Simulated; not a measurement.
# Bi2O2Br2, r2SCAN: a self-consistent calculation at fixed positions

Program: an electronic-structure code (development build), plane waves with its own PAW datasets. The cell is strained, with displaced atoms. It was generated, and needn't be a real material.

## Input

Lengths are in Å, energies in eV and positions fractional. Keys for the starting density, mixing and convergence are left out.

```yaml
crystal:
  lattice:
    - [3.90633, 0.001494, -0.002466]
    - [0.001494, 3.901916, -0.00296]
    - [-0.005102, -0.006124, 8.072372]
  atoms:
    - { symbol: Bi, position: [0.031485, 0.478591, 0.152633], spin: 0.1667 }
    - { symbol: Bi, position: [0.502411, 0.995738, 0.849141], spin: 0.1667 }
    - { symbol: O, position: [0.03038, 0.017125, 0.006719], spin: 0.1667 }
    - { symbol: O, position: [0.488723, 0.493572, 0.994487], spin: 0.1667 }
    - { symbol: Br, position: [0.983849, 0.501011, 0.665531], spin: 0.1667 }
    - { symbol: Br, position: [0.497188, 0.996251, 0.349696], spin: 0.1667 }
kpoints:
  mp_grid: { grid: [5, 5, 3], shift: [0.5, 0.0, 0.5] }
magnetization:
  spin_polarized: true
scf:
  occupations: { method: fermi_dirac, width: 0.0785 }
hamiltonian:
  pseudopotentials: { kind: paw }
  xc: r2scan
basis:
  ecutwfc: 500
total_charge: -1.0
```

## Result

- Free energy: -31535.9388 eV per cell, -5255.9898 eV per atom (its zero depends on the PAW datasets)
- Energy extrapolated to zero smearing: -31535.9101 eV per cell
- Valence electrons: 57
- k-points at the start of the run: 38
- Spin: collinear, with every site's spin moment under 0.01 μB

Electrons near each atom are the smooth valence density's integral over a sphere (radii in Å: Bi 1.40, O 0.95, Br 1.40). The spheres may overlap, only waves up to 11 Å⁻¹ are summed, and the values aren't ionic charges.

| Atom | Electrons |
|---|---|
| Bi 1 | 12.84 |
| Bi 2 | 12.81 |
| O 3 | 5.75 |
| O 4 | 5.74 |
| Br 5 | 6.21 |
| Br 6 | 6.19 |

Long-wave Fourier components of the smooth valence density, as its integral over the cell times exp(-iG·r), in electrons:

| h k l | d, Å | Re | Im |
|---|---|---|---|
| 0 0 1 | 8.072 | 20.3 | 0.20 |
| 0 0 2 | 4.036 | 0.13 | 0.33 |
| 1 0 0 | 3.906 | -0.30 | -2.73 |
| 0 1 0 | 3.902 | 0.07 | -1.66 |
| 1 0 -1 | 3.518 | 2.02 | 6.55 |
| 0 1 -1 | 3.515 | 0.95 | -9.52 |
| 1 0 1 | 3.514 | -1.93 | -11.2 |
| 0 1 1 | 3.511 | -1.33 | 6.87 |
| 1 0 -2 | 2.809 | 0.60 | 18.1 |
| 0 1 -2 | 2.808 | 1.69 | -18.0 |
| 1 0 2 | 2.805 | -1.84 | -19.6 |
| 0 1 2 | 2.803 | -0.58 | 17.2 |
| 1 1 0 | 2.762 | -11.0 | -0.74 |
| 1 -1 0 | 2.760 | -10.4 | 2.13 |

This state isn't known to be the ground state.
